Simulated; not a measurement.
# KIn3Rh2S8, r2SCAN: a self-consistent calculation at fixed positions

Program: an electronic-structure code (development build), plane waves with its own PAW datasets. The cell is a known structure type with other elements put in, then strained and with its atoms displaced. It was generated, and needn't be a real material.

## Input

Lengths are in Å, energies in eV and positions fractional. Keys for the starting density, mixing and convergence are left out.

```yaml
crystal:
  lattice:
    - [3.955828, 6.658819, -0.01581]
    - [-3.684062, 6.501914, -0.108709]
    - [0.074812, -0.057894, 6.194315]
  atoms:
    - { symbol: K, position: [0.021246, 0.020424, 0.546568] }
    - { symbol: In, position: [0.506226, 0.511465, 0.997022] }
    - { symbol: In, position: [0.998622, 0.522998, 0.998109] }
    - { symbol: In, position: [0.476984, 0.979992, 0.004032] }
    - { symbol: Rh, position: [0.663059, 0.660906, 0.584039] }
    - { symbol: Rh, position: [0.303624, 0.322568, 0.416394] }
    - { symbol: S, position: [0.667579, 0.664566, 0.2201] }
    - { symbol: S, position: [0.328085, 0.327179, 0.753788] }
    - { symbol: S, position: [0.817624, 0.383199, 0.753648] }
    - { symbol: S, position: [0.792199, 0.849633, 0.738992] }
    - { symbol: S, position: [0.37825, 0.798849, 0.749884] }
    - { symbol: S, position: [0.186291, 0.61886, 0.254636] }
    - { symbol: S, position: [0.636306, 0.198765, 0.234006] }
    - { symbol: S, position: [0.148413, 0.200507, 0.239439] }
kpoints:
  mp_grid: { grid: [3, 3, 3], shift: [0.0, 0.5, 0.0] }
magnetization:
  spin_polarized: false
scf:
  occupations: { method: fermi_dirac }
  lower_state_search: "off"
hamiltonian:
  pseudopotentials: { kind: paw }
  xc: r2scan
basis:
  ecutwfc: 500
```

## Result

- Free energy: -38460.2187 eV per cell, -2747.1585 eV per atom (its zero depends on the PAW datasets)
- Energy extrapolated to zero smearing: -38460.0814 eV per cell
- Valence electrons: 130
- k-points at the start of the run: 14
- Spin: not polarised

Electrons near each atom are the smooth valence density's integral over a sphere (radii in Å: K 1.40, In 1.40, Rh 1.40, S 1.32). The spheres may overlap, only waves up to 11 Å⁻¹ are summed, and the values aren't ionic charges.

| Atom | Electrons |
|---|---|
| K 1 | 7.98 |
| In 2 | 11.54 |
| In 3 | 11.47 |
| In 4 | 11.46 |
| Rh 5 | 16.76 |
| Rh 6 | 16.74 |
| S 7 | 5.59 |
| S 8 | 5.57 |
| S 9 | 5.61 |
| S 10 | 5.33 |
| S 11 | 5.64 |
| S 12 | 5.46 |
| S 13 | 5.22 |
| S 14 | 5.56 |

Long-wave Fourier components of the smooth valence density, as its integral over the cell times exp(-iG·r), in electrons:

| h k l | d, Å | Re | Im |
|---|---|---|---|
| 1 0 0 | 6.724 | -20.0 | -2.35 |
| 1 1 0 | 6.575 | -24.3 | -8.00 |
| 0 1 0 | 6.486 | -23.1 | 1.27 |
| 0 0 1 | 6.192 | 1.47 | 2.34 |
| 1 0 1 | 4.582 | -20.7 | 0.87 |
| 1 1 -1 | 4.553 | -15.4 | -2.44 |
| 0 1 -1 | 4.549 | 9.02 | 2.40 |
| 1 0 -1 | 4.528 | 7.05 | 2.37 |
| 1 1 1 | 4.465 | 10.6 | 3.33 |
| 0 1 1 | 4.412 | -19.0 | 6.16 |
| 2 1 0 | 3.871 | 20.5 | 9.45 |
| 1 -1 0 | 3.817 | 23.0 | 2.84 |
| 1 2 0 | 3.735 | 22.1 | -0.14 |
| 2 0 0 | 3.362 | 3.76 | -4.16 |

This state isn't known to be the ground state.
